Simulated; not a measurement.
# Si6Ti2Hg2, a composed functional: a self-consistent calculation at fixed positions

Program: an electronic-structure code (development build), plane waves with its own PAW datasets. The cell is a known structure type with other elements put in, then strained and with its atoms displaced. It was generated, and needn't be a real material.

## Input

Lengths are in Å, energies in eV and positions fractional. Keys for the starting density, mixing and convergence are left out.

```yaml
crystal:
  lattice:
    - [3.107101, 5.277953, -0.021384]
    - [-2.881275, 5.147572, 0.014182]
    - [-2.986538, 1.668887, 4.995625]
  atoms:
    - { symbol: Si, position: [0.666468, 0.070609, 0.750462] }
    - { symbol: Si, position: [0.231107, 0.930065, 0.742476] }
    - { symbol: Si, position: [0.847617, 0.49008, 0.751339] }
    - { symbol: Si, position: [0.756031, 0.06782, 0.258108] }
    - { symbol: Si, position: [0.33488, 0.917982, 0.256314] }
    - { symbol: Si, position: [0.176413, 0.484019, 0.255159] }
    - { symbol: Ti, position: [0.017342, 0.995808, 0.98735] }
    - { symbol: Ti, position: [0.493886, 0.012775, 0.502065] }
    - { symbol: Hg, position: [0.247189, 0.49928, 0.758464] }
    - { symbol: Hg, position: [0.759152, 0.491803, 0.251065] }
kpoints:
  mp_grid: { grid: [2, 3, 2], shift: [0, 0, 0] }
magnetization:
  spin_polarized: false
scf:
  occupations: { method: methfessel_paxton, width: 0.0589 }
hamiltonian:
  pseudopotentials: { kind: paw }
  xc:
    exchange: hjs_pbesol
    correlation: pbesol
    exx: { coeff: 0.278, omega: 0.196 }
basis:
  ecutwfc: 420
```

## Result

The hybrid ran on the mesh above. Its free energy and density were then corrected to a 4×4×4 mesh, by adding the change that a PBEsol run showed between the two meshes.

- Free energy: -36137.0902 eV per cell, -3613.7090 eV per atom (its zero depends on the PAW datasets)
- Valence electrons: 88
- k-points at the start of the run: 8
- Spin: not polarised

Electrons near each atom are the smooth valence density's integral over a sphere (radii in Å: Si 1.40, Ti 1.40, Hg 1.40). The spheres may overlap, only waves up to 11 Å⁻¹ are summed, and the values aren't ionic charges.

| Atom | Electrons |
|---|---|
| Si 1 | 3.74 |
| Si 2 | 3.90 |
| Si 3 | 3.73 |
| Si 4 | 3.52 |
| Si 5 | 3.64 |
| Si 6 | 3.87 |
| Ti 7 | 12.45 |
| Ti 8 | 12.58 |
| Hg 9 | 18.84 |
| Hg 10 | 18.80 |

Long-wave Fourier components of the smooth valence density, as its integral over the cell times exp(-iG·r), in electrons:

| h k l | d, Å | Re | Im |
|---|---|---|---|
| 0 0 1 | 4.979 | 0.32 | 0.92 |
| 1 0 0 | 4.968 | 1.60 | -1.68 |
| 1 1 0 | 4.920 | -0.96 | -0.33 |
| 0 1 1 | 4.836 | -1.69 | 2.02 |
| 1 0 -1 | 4.339 | -9.48 | -1.94 |
| 1 1 1 | 4.270 | -9.42 | 0.20 |
| 0 1 0 | 4.190 | -8.99 | -1.57 |
| 2 1 0 | 3.062 | 37.8 | -2.10 |
| 1 1 -1 | 3.036 | 38.6 | -0.59 |
| 1 0 1 | 3.035 | 38.7 | -0.93 |
| 0 1 2 | 3.026 | 38.3 | -0.09 |
| 1 -1 -1 | 2.992 | 37.1 | -0.89 |
| 1 2 1 | 2.949 | 36.9 | -0.83 |
| 2 1 -1 | 2.616 | -1.08 | -1.81 |

This state isn't known to be the ground state.
